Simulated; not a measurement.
# Li2Zn2, PBE: a self-consistent calculation at fixed positions

Program: an electronic-structure code (development build), plane waves with its own PAW datasets. The cell is strained, with displaced atoms. It was generated, and needn't be a real material.

## Input

Lengths are in Å, energies in eV and positions fractional. Keys for the starting density, mixing and convergence are left out.

```yaml
crystal:
  lattice:
    - [-0.052318, 3.027399, 3.058171]
    - [3.104753, -0.044539, 3.050392]
    - [3.067582, 2.982449, -0.007368]
  atoms:
    - { symbol: Li, position: [0.006644, 0.975903, 0.04526] }
    - { symbol: Li, position: [0.290415, 0.214308, 0.323028] }
    - { symbol: Zn, position: [0.523236, 0.50638, 0.449203] }
    - { symbol: Zn, position: [0.779776, 0.709715, 0.757053] }
kpoints:
  mp_grid: { grid: [5, 5, 5], shift: [0.0, 0.0, 0.0] }
magnetization:
  spin_polarized: false
scf:
  occupations: { method: fermi_dirac }
  lower_state_search: "off"
hamiltonian:
  pseudopotentials: { kind: paw }
  xc: pbe
basis:
  ecutwfc: 420
```

## Result

- Free energy: -7048.0194 eV per cell, -1762.0048 eV per atom (its zero depends on the PAW datasets)
- Energy extrapolated to zero smearing: -7047.9997 eV per cell
- Valence electrons: 30
- k-points at the start of the run: 63
- Spin: not polarised

Electrons near each atom are the smooth valence density's integral over a sphere (radii in Å: Li 1.40, Zn 1.40). The spheres may overlap, only waves up to 11 Å⁻¹ are summed, and the values aren't ionic charges.

| Atom | Electrons |
|---|---|
| Li 1 | 2.86 |
| Li 2 | 2.90 |
| Zn 3 | 11.29 |
| Zn 4 | 11.28 |

Long-wave Fourier components of the smooth valence density, as its integral over the cell times exp(-iG·r), in electrons:

| h k l | d, Å | Re | Im |
|---|---|---|---|
| 1 0 0 | 3.579 | -5.87 | 8.32 |
| 0 1 0 | 3.567 | -9.03 | 7.60 |
| 0 0 1 | 3.510 | -7.22 | 3.83 |
| 1 1 1 | 3.499 | -5.87 | -8.92 |
| 0 1 1 | 3.111 | -0.11 | 0.78 |
| 1 1 0 | 3.058 | -0.14 | -1.87 |
| 1 0 1 | 3.026 | 0.46 | 4.04 |
| 1 -1 0 | 2.202 | 15.9 | -4.64 |
| 1 0 -1 | 2.186 | 15.8 | -3.33 |
| 1 2 1 | 2.176 | 16.3 | 2.05 |
| 2 1 1 | 2.151 | 16.0 | -2.54 |
| 0 1 -1 | 2.151 | 15.3 | 1.21 |
| 1 1 2 | 2.138 | 14.9 | 0.86 |
| 1 -1 -1 | 1.886 | -6.34 | -1.49 |

This state isn't known to be the ground state.
